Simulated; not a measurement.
# Ag3Lu, a composed functional: a self-consistent calculation at fixed positions

Program: an electronic-structure code (development build), plane waves with its own PAW datasets. The cell is a known structure type with other elements put in, then strained and with its atoms displaced. It was generated, and needn't be a real material.

## Input

Lengths are in Å, energies in eV and positions fractional. Keys for the starting density, mixing and convergence are left out.

```yaml
crystal:
  lattice:
    - [4.320566, 0.000539, -0.000719]
    - [0.000539, 4.315364, -0.004364]
    - [-0.000719, -0.004364, 4.331488]
  atoms:
    - { symbol: Ag, position: [0.010051, 0.485332, 0.513799] }
    - { symbol: Ag, position: [0.52497, 0.986623, 0.48199] }
    - { symbol: Ag, position: [0.4829, 0.468923, 0.959374] }
    - { symbol: Lu, position: [0.988257, 0.02387, 0.017522] }
kpoints:
  mp_grid: { grid: [4, 4, 4], shift: [0.5, 0.0, 0.5] }
magnetization:
  spin_polarized: false
scf:
  occupations: { method: methfessel_paxton, width: 0.0959 }
  lower_state_search: "off"
hamiltonian:
  pseudopotentials: { kind: paw }
  xc: { exchange: { b88: 0.51, pbe: 0.49 }, correlation: pbe }
basis:
  ecutwfc: 420
```

## Result

- Free energy: -37549.9436 eV per cell, -9387.4859 eV per atom (its zero depends on the PAW datasets)
- Energy extrapolated to zero smearing: -37549.9435 eV per cell
- Valence electrons: 82
- k-points at the start of the run: 32
- Spin: not polarised

Electrons near each atom are the smooth valence density's integral over a sphere (radii in Å: Ag 1.40, Lu 1.40). The spheres may overlap, only waves up to 11 Å⁻¹ are summed, and the values aren't ionic charges.

| Atom | Electrons |
|---|---|
| Ag 1 | 18.11 |
| Ag 2 | 18.10 |
| Ag 3 | 18.11 |
| Lu 4 | 22.82 |

Long-wave Fourier components of the smooth valence density, as its integral over the cell times exp(-iG·r), in electrons:

| h k l | d, Å | Re | Im |
|---|---|---|---|
| 0 0 1 | 4.332 | 4.36 | 1.25 |
| 1 0 0 | 4.321 | 5.01 | 1.29 |
| 0 1 0 | 4.315 | 4.91 | -6.18 |
| 0 1 -1 | 3.060 | 4.33 | 2.72 |
| 1 0 -1 | 3.059 | 3.88 | 1.26 |
| 1 0 1 | 3.058 | 5.46 | -3.81 |
| 0 1 1 | 3.054 | 5.47 | -12.5 |
| 1 1 0 | 3.054 | 3.92 | 3.08 |
| 1 -1 0 | 3.053 | 4.56 | 7.77 |
| 1 1 -1 | 2.498 | 47.2 | 0.30 |
| 1 -1 1 | 2.497 | 46.8 | -0.45 |
| 1 -1 -1 | 2.494 | 45.3 | -3.11 |
| 1 1 1 | 2.494 | 45.5 | 2.69 |
| 0 0 2 | 2.166 | 39.4 | 2.03 |

This state isn't known to be the ground state.
